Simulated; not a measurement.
# Ru2Ce2Si2, a composed functional: a self-consistent calculation at fixed positions

Program: an electronic-structure code (development build), plane waves with its own PAW datasets. The cell matches entry 1536468 of the Crystallography Open Database, at 0.989 times its volume per atom.

## Input

Lengths are in Å, energies in eV and positions fractional. Keys for the starting density, mixing and convergence are left out.

```yaml
crystal:
  lattice:
    - [4.181411, 0.0, 0.0]
    - [0.0, 4.181411, 0.0]
    - [0.0, 0.0, 6.868393]
  atoms:
    - { symbol: Ru, position: [0.75, 0.25, 0.0] }
    - { symbol: Ru, position: [0.25, 0.75, 0.0] }
    - { symbol: Ce, position: [0.25, 0.25, 0.676] }
    - { symbol: Ce, position: [0.75, 0.75, 0.324] }
    - { symbol: Si, position: [0.25, 0.25, 0.173] }
    - { symbol: Si, position: [0.75, 0.75, 0.827] }
kpoints:
  mp_grid: { grid: [4, 4, 3], shift: [0.0, 0.0, 0.0] }
magnetization:
  spin_polarized: false
scf:
  occupations: { method: gaussian, width: 0.1477 }
  lower_state_search: standard
hamiltonian:
  pseudopotentials: { kind: paw }
  xc: { exchange: r2scan, correlation: pbe }
basis:
  ecutwfc: 500
```

## Result

- Free energy: -26240.7529 eV per cell, -4373.4588 eV per atom (its zero depends on the PAW datasets)
- Energy extrapolated to zero smearing: -26240.7020 eV per cell
- Valence electrons: 64
- k-points at the start of the run: 12
- Spin: not polarised

Electrons near each atom are the smooth valence density's integral over a sphere (radii in Å: Ru 1.40, Ce 1.40, Si 1.40). The spheres may overlap, only waves up to 11 Å⁻¹ are summed, and the values aren't ionic charges.

| Atom | Electrons |
|---|---|
| Ru 1 | 15.52 |
| Ru 2 | 15.52 |
| Ce 3 | 9.34 |
| Ce 4 | 9.34 |
| Si 5 | 3.88 |
| Si 6 | 3.88 |

Long-wave Fourier components of the smooth valence density, as its integral over the cell times exp(-iG·r), in electrons:

| h k l | d, Å | Re | Im |
|---|---|---|---|
| 0 0 1 | 6.868 | 23.2 | 0.00 |
| 0 1 1 | 3.572 | 7.54 | 0.00 |
| 0 1 -1 | 3.572 | -7.54 | 0.00 |
| 1 0 1 | 3.572 | 7.54 | 0.00 |
| 1 0 -1 | 3.572 | -7.54 | 0.00 |
| 0 0 2 | 3.434 | 12.9 | 0.00 |
| 1 1 0 | 2.957 | 8.30 | 0.00 |
| 1 -1 0 | 2.957 | -8.30 | 0.00 |
| 1 1 1 | 2.716 | 20.2 | 0.00 |
| 1 1 -1 | 2.716 | 20.2 | 0.00 |
| 1 -1 1 | 2.716 | -20.2 | 0.00 |
| 1 -1 -1 | 2.716 | -20.2 | 0.00 |
| 0 1 2 | 2.654 | -6.72 | 0.00 |
| 0 1 -2 | 2.654 | 6.72 | 0.00 |

This state isn't known to be the ground state.
